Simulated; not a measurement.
# K2Mg7Ge6, PBE: a self-consistent calculation at fixed positions

Program: an electronic-structure code (development build), plane waves with its own PAW datasets. The cell is a crystal's, with a point defect. It was generated, and needn't be a real material.

## Input

Lengths are in Å, energies in eV and positions fractional. Keys for the starting density, mixing and convergence are left out.

```yaml
crystal:
  lattice:
    - [4.29487, -0.016891, -0.037157]
    - [2.175289, -6.95188, -0.168305]
    - [0.10485, -0.256214, -12.058342]
  atoms:
    - { symbol: K, position: [0.843307, 0.300458, 0.756898] }
    - { symbol: K, position: [0.169188, 0.633364, 0.251963] }
    - { symbol: Mg, position: [0.228332, 0.627243, 0.957043] }
    - { symbol: Mg, position: [0.805165, 0.363521, 0.460006] }
    - { symbol: Mg, position: [0.832707, 0.366023, 0.071955] }
    - { symbol: Mg, position: [0.190579, 0.643123, 0.572618] }
    - { symbol: Mg, position: [0.496792, 0.911591, 0.8668] }
    - { symbol: Mg, position: [0.464182, 0.088625, 0.355097] }
    - { symbol: Mg, position: [0.477935, 0.033682, 0.11763] }
    - { symbol: Ge, position: [0.333721, 0.250997, 0.955962] }
    - { symbol: Ge, position: [0.602015, 0.727653, 0.431499] }
    - { symbol: Ge, position: [0.623257, 0.729311, 0.042648] }
    - { symbol: Ge, position: [0.328292, 0.271465, 0.561939] }
    - { symbol: Ge, position: [0.093055, 0.809105, 0.748865] }
    - { symbol: Ge, position: [0.898253, 0.197285, 0.238015] }
kpoints:
  mp_grid: { grid: [5, 3, 2], shift: [0.0, 0.5, 0.5] }
magnetization:
  spin_polarized: false
scf:
  occupations: { method: fermi_dirac }
  lower_state_search: "off"
hamiltonian:
  pseudopotentials: { kind: paw }
  xc: pbe
basis:
  ecutwfc: 420
```

## Result

- Free energy: -42308.4017 eV per cell, -2820.5601 eV per atom (its zero depends on the PAW datasets)
- Energy extrapolated to zero smearing: -42308.2335 eV per cell
- Valence electrons: 172
- k-points at the start of the run: 15
- Spin: not polarised

Electrons near each atom are the smooth valence density's integral over a sphere (radii in Å: K 1.40, Mg 1.40, Ge 1.40). The spheres may overlap, only waves up to 11 Å⁻¹ are summed, and the values aren't ionic charges.

| Atom | Electrons |
|---|---|
| K 1 | 7.90 |
| K 2 | 7.90 |
| Mg 3 | 9.23 |
| Mg 4 | 9.17 |
| Mg 5 | 9.32 |
| Mg 6 | 9.08 |
| Mg 7 | 9.16 |
| Mg 8 | 9.04 |
| Mg 9 | 9.19 |
| Ge 10 | 13.03 |
| Ge 11 | 12.83 |
| Ge 12 | 13.25 |
| Ge 13 | 12.88 |
| Ge 14 | 12.82 |
| Ge 15 | 13.02 |

Long-wave Fourier components of the smooth valence density, as its integral over the cell times exp(-iG·r), in electrons:

| h k l | d, Å | Re | Im |
|---|---|---|---|
| 0 0 1 | 12.049 | 10.2 | -7.14 |
| 0 1 0 | 6.939 | -3.73 | -3.88 |
| 0 1 1 | 6.127 | -4.14 | 1.33 |
| 0 0 2 | 6.024 | 22.9 | 3.06 |
| 0 1 -1 | 5.905 | 19.9 | 6.49 |
| 0 1 2 | 4.648 | -30.7 | 9.31 |
| 0 1 -2 | 4.456 | -15.4 | -7.25 |
| 1 1 0 | 4.111 | -13.4 | -8.07 |
| 1 0 0 | 4.094 | -16.1 | -8.72 |
| 0 0 3 | 4.016 | 0.95 | -4.93 |
| 1 1 1 | 3.926 | -24.3 | 1.55 |
| 1 0 1 | 3.881 | 15.1 | 7.95 |
| 1 0 -1 | 3.872 | -27.8 | -7.34 |
| 1 1 -1 | 3.857 | 8.56 | -12.3 |

This state isn't known to be the ground state.
